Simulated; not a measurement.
# VCl2, a composed functional: a self-consistent calculation at fixed positions

Program: an electronic-structure code (development build), plane waves with its own PAW datasets. The cell matches entry 1528165 of the Crystallography Open Database, at 0.995 times its volume per atom.

## Input

Lengths are in Å, energies in eV and positions fractional. Keys for the starting density, mixing and convergence are left out.

```yaml
crystal:
  lattice:
    - [3.59401697, 0.0, 0.0]
    - [-1.79700849, 3.11250855, 0.0]
    - [0.0, 0.0, 5.82031082]
  atoms:
    - { symbol: V, position: [0.0, 0.0, 0.0], spin: 2.0 }
    - { symbol: Cl, position: [0.3333, 0.6667, 0.25], spin: 0.0 }
    - { symbol: Cl, position: [0.6667, 0.3333, 0.75], spin: 0.0 }
kpoints:
  mp_grid: { grid: [6, 6, 3], shift: [0, 0, 0] }
magnetization:
  spin_polarized: true
scf:
  occupations: { method: fermi_dirac }
hamiltonian:
  pseudopotentials: { kind: paw }
  xc: { exchange: pbesol, correlation: pbesol, exx: { coeff: 0.37 } }
basis:
  ecutwfc: 420
```

## Result

- Free energy: -5041.3129 eV per cell, -1680.4376 eV per atom (its zero depends on the PAW datasets)
- Energy extrapolated to zero smearing: -5041.3129 eV per cell
- Valence electrons: 27
- k-points at the start of the run: 34
- Spin: collinear
- Total spin moment of the cell: about 3.0 μB

Electrons near each atom are the smooth valence density's integral over a sphere (radii in Å: V 1.40, Cl 1.28). The spheres may overlap, only waves up to 11 Å⁻¹ are summed, and the values aren't ionic charges. The spin moments are the program's own, from other spheres that don't overlap.

| Atom | Electrons | Spin moment, μB |
|---|---|---|
| V 1 | 11.85 | 2.56 |
| Cl 2 | 6.28 | 0.00 |
| Cl 3 | 6.28 | 0.00 |

Long-wave Fourier components of the smooth valence density, as its integral over the cell times exp(-iG·r), in electrons:

| h k l | d, Å | Re | Im |
|---|---|---|---|
| 0 0 1 | 5.820 | 11.2 | 0.00 |
| 1 -1 0 | 3.112 | 4.84 | 0.00 |
| 0 1 0 | 3.112 | 4.85 | 0.00 |
| 1 0 0 | 3.112 | 4.85 | 0.00 |
| 0 0 2 | 2.910 | 1.51 | 0.00 |
| 1 -1 1 | 2.745 | 13.1 | 0.00 |
| 1 -1 -1 | 2.745 | 2.51 | 0.00 |
| 0 1 1 | 2.745 | 13.1 | 0.00 |
| 0 1 -1 | 2.745 | 2.51 | 0.00 |
| 1 0 1 | 2.745 | 2.51 | 0.00 |
| 1 0 -1 | 2.745 | 13.1 | 0.00 |
| 1 -1 2 | 2.126 | 8.00 | 0.00 |
| 1 -1 -2 | 2.126 | 7.84 | 0.00 |
| 0 1 2 | 2.126 | 8.00 | 0.00 |

This state isn't known to be the ground state.
